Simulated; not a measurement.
# TiGeCo2, a composed functional: a self-consistent calculation at fixed positions

Program: an electronic-structure code (development build), plane waves with its own PAW datasets. The cell is a known structure type with other elements put in, at an estimated volume. It was generated, and needn't be a real material.

## Input

Lengths are in Å, energies in eV and positions fractional. Keys for the starting density, mixing and convergence are left out.

```yaml
crystal:
  lattice:
    - [0.0, 2.905768, 2.905768]
    - [2.905768, 0.0, 2.905768]
    - [2.905768, 2.905768, 0.0]
  atoms:
    - { symbol: Ti, position: [0.5, 0.5, 0.5] }
    - { symbol: Ge, position: [0.0, 0.0, 0.0] }
    - { symbol: Co, position: [0.25, 0.25, 0.25] }
    - { symbol: Co, position: [0.75, 0.75, 0.75] }
kpoints:
  mp_grid: { grid: [5, 5, 5], shift: [0.0, 0.0, 0.0] }
magnetization:
  spin_polarized: false
scf:
  occupations: { method: fermi_dirac }
  lower_state_search: "off"
hamiltonian:
  pseudopotentials: { kind: paw }
  xc: { exchange: r2scan, correlation: pbe }
basis:
  ecutwfc: 500
```

## Result

- Free energy: -17069.6993 eV per cell, -4267.4248 eV per atom (its zero depends on the PAW datasets)
- Energy extrapolated to zero smearing: -17069.6160 eV per cell
- Valence electrons: 60
- k-points at the start of the run: 10
- Spin: not polarised

Electrons near each atom are the smooth valence density's integral over a sphere (radii in Å: Ti 1.40, Ge 1.40, Co 1.39). The spheres may overlap, only waves up to 11 Å⁻¹ are summed, and the values aren't ionic charges.

| Atom | Electrons |
|---|---|
| Ti 1 | 11.12 |
| Ge 2 | 13.28 |
| Co 3 | 16.94 |
| Co 4 | 16.94 |

Long-wave Fourier components of the smooth valence density, as its integral over the cell times exp(-iG·r), in electrons:

| h k l | d, Å | Re | Im |
|---|---|---|---|
| 0 0 1 | 3.355 | 2.35 | 0.00 |
| 0 1 0 | 3.355 | 2.35 | 0.00 |
| 1 0 0 | 3.355 | 2.35 | 0.00 |
| 1 1 1 | 3.355 | 2.35 | 0.00 |
| 0 1 1 | 2.906 | -8.33 | 0.00 |
| 1 0 1 | 2.906 | -8.33 | 0.00 |
| 1 1 0 | 2.906 | -8.33 | 0.00 |
| 0 1 -1 | 2.055 | 32.0 | 0.00 |
| 1 0 -1 | 2.055 | 32.0 | 0.00 |
| 1 1 2 | 2.055 | 32.0 | 0.00 |
| 1 -1 0 | 2.055 | 32.0 | 0.00 |
| 1 2 1 | 2.055 | 32.0 | 0.00 |
| 2 1 1 | 2.055 | 32.0 | 0.00 |
| 0 1 2 | 1.752 | 2.55 | 0.00 |

This state isn't known to be the ground state.
